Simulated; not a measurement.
# Ba2Pb2S8, PBE: a self-consistent calculation at fixed positions

Program: an electronic-structure code (development build), plane waves with its own PAW datasets. The cell is a known structure type with other elements put in, at an estimated volume. It was generated, and needn't be a real material.

## Input

Lengths are in Å, energies in eV and positions fractional. Keys for the starting density, mixing and convergence are left out.

```yaml
crystal:
  lattice:
    - [4.829529, 0.0, 0.0]
    - [2.414764, -8.490924, 0.0]
    - [0.0, 0.0, -6.81276]
  atoms:
    - { symbol: Ba, position: [0.85167, 0.29666, 0.4638] }
    - { symbol: Ba, position: [0.14833, 0.70334, 0.9638] }
    - { symbol: Pb, position: [0.41428, 0.17144, 0.0] }
    - { symbol: Pb, position: [0.58572, 0.82856, 0.5] }
    - { symbol: S, position: [0.3044, 0.3912, 0.1947] }
    - { symbol: S, position: [0.6956, 0.6088, 0.6947] }
    - { symbol: S, position: [0.3346, 0.3308, 0.7347] }
    - { symbol: S, position: [0.6654, 0.6692, 0.2347] }
    - { symbol: S, position: [0.475, 0.05, 0.3105] }
    - { symbol: S, position: [0.525, 0.95, 0.8105] }
    - { symbol: S, position: [0.9212, 0.1576, 0.0079] }
    - { symbol: S, position: [0.0788, 0.8424, 0.5079] }
kpoints:
  mp_grid: { grid: [4, 2, 3], shift: [0.0, 0.0, 0.5] }
magnetization:
  spin_polarized: false
scf:
  occupations: { method: fermi_dirac, width: 0.0763 }
  lower_state_search: "off"
hamiltonian:
  pseudopotentials: { kind: paw }
  xc: pbe
basis:
  ecutwfc: 420
```

## Result

- Free energy: -42925.7537 eV per cell, -3577.1461 eV per atom (its zero depends on the PAW datasets)
- Energy extrapolated to zero smearing: -42925.6231 eV per cell
- Valence electrons: 96
- k-points at the start of the run: 12
- Spin: not polarised

Electrons near each atom are the smooth valence density's integral over a sphere (radii in Å: Ba 1.40, Pb 1.40, S 1.32). The spheres may overlap, only waves up to 11 Å⁻¹ are summed, and the values aren't ionic charges.

| Atom | Electrons |
|---|---|
| Ba 1 | 7.38 |
| Ba 2 | 7.38 |
| Pb 3 | 12.77 |
| Pb 4 | 12.77 |
| S 5 | 5.39 |
| S 6 | 5.39 |
| S 7 | 5.42 |
| S 8 | 5.42 |
| S 9 | 5.54 |
| S 10 | 5.54 |
| S 11 | 5.41 |
| S 12 | 5.41 |

Long-wave Fourier components of the smooth valence density, as its integral over the cell times exp(-iG·r), in electrons:

| h k l | d, Å | Re | Im |
|---|---|---|---|
| 0 1 0 | 8.491 | 9.61 | 0.00 |
| 0 1 1 | 5.314 | -3.39 | -14.7 |
| 0 1 -1 | 5.314 | 3.39 | -14.7 |
| 1 0 0 | 4.645 | -18.6 | 0.00 |
| 1 1 0 | 4.645 | -18.6 | 0.00 |
| 0 2 0 | 4.245 | -19.4 | 0.00 |
| 1 0 1 | 3.838 | 0.77 | -14.9 |
| 1 0 -1 | 3.838 | -0.77 | -14.9 |
| 1 1 1 | 3.838 | -0.77 | 14.9 |
| 1 1 -1 | 3.838 | 0.77 | 14.9 |
| 1 -1 0 | 3.674 | -0.57 | 0.00 |
| 1 2 0 | 3.674 | -0.57 | 0.00 |
| 0 2 1 | 3.603 | -2.43 | -22.5 |
| 0 2 -1 | 3.603 | 2.43 | -22.5 |

This state isn't known to be the ground state.
